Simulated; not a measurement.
# Sr2MoCoCl6, r2SCAN: a self-consistent calculation at fixed positions

Program: an electronic-structure code (development build), plane waves with its own PAW datasets. The cell is a known structure type with other elements put in, at an estimated volume. It was generated, and needn't be a real material.

## Input

Lengths are in Å, energies in eV and positions fractional. Keys for the starting density, mixing and convergence are left out.

```yaml
crystal:
  lattice:
    - [0.0, 6.743783, 0.0]
    - [6.743783, 0.0, 0.0]
    - [3.371892, 3.371892, -4.784566]
  atoms:
    - { symbol: Sr, position: [0.75, 0.25, 0.5] }
    - { symbol: Sr, position: [0.25, 0.75, 0.5] }
    - { symbol: Mo, position: [0.5, 0.5, 0.0] }
    - { symbol: Co, position: [0.0, 0.0, 0.0] }
    - { symbol: Cl, position: [0.235, 0.235, 0.53] }
    - { symbol: Cl, position: [0.765, 0.765, 0.47] }
    - { symbol: Cl, position: [0.248, 0.248, 0.0] }
    - { symbol: Cl, position: [0.248, 0.752, 0.0] }
    - { symbol: Cl, position: [0.752, 0.752, 0.0] }
    - { symbol: Cl, position: [0.752, 0.248, 0.0] }
kpoints:
  mp_grid: { grid: [3, 3, 4], shift: [0.0, 0.0, 0.5] }
magnetization:
  spin_polarized: false
scf:
  occupations: { method: gaussian, width: 0.0659 }
  lower_state_search: "off"
hamiltonian:
  pseudopotentials: { kind: paw }
  xc: r2scan
basis:
  ecutwfc: 500
```

## Result

- Free energy: -23721.8694 eV per cell, -2372.1869 eV per atom (its zero depends on the PAW datasets)
- Energy extrapolated to zero smearing: -23721.8398 eV per cell
- Valence electrons: 93
- k-points at the start of the run: 12
- Spin: not polarised

Electrons near each atom are the smooth valence density's integral over a sphere (radii in Å: Sr 1.40, Mo 1.40, Co 1.39, Cl 1.28). The spheres may overlap, only waves up to 11 Å⁻¹ are summed, and the values aren't ionic charges.

| Atom | Electrons |
|---|---|
| Sr 1 | 7.86 |
| Sr 2 | 7.86 |
| Mo 3 | 12.88 |
| Co 4 | 16.90 |
| Cl 5 | 6.36 |
| Cl 6 | 6.36 |
| Cl 7 | 6.37 |
| Cl 8 | 6.37 |
| Cl 9 | 6.37 |
| Cl 10 | 6.37 |

Long-wave Fourier components of the smooth valence density, as its integral over the cell times exp(-iG·r), in electrons:

| h k l | d, Å | Re | Im |
|---|---|---|---|
| 0 1 0 | 5.512 | 5.18 | 0.00 |
| 0 1 1 | 5.512 | 5.18 | 0.00 |
| 1 0 0 | 5.512 | 5.18 | 0.00 |
| 1 0 1 | 5.512 | 5.18 | 0.00 |
| 0 0 1 | 4.785 | 23.3 | 0.00 |
| 1 1 1 | 4.769 | 23.1 | 0.00 |
| 1 -1 0 | 4.769 | 23.1 | 0.00 |
| 1 1 0 | 3.377 | 24.4 | 0.00 |
| 1 1 2 | 3.377 | 24.4 | 0.00 |
| 1 -1 1 | 3.377 | 24.4 | 0.00 |
| 1 -1 -1 | 3.377 | 24.4 | 0.00 |
| 0 2 1 | 3.372 | 24.2 | 0.00 |
| 2 0 1 | 3.372 | 24.2 | 0.00 |
| 0 1 -1 | 2.883 | 3.26 | 0.00 |

This state isn't known to be the ground state.
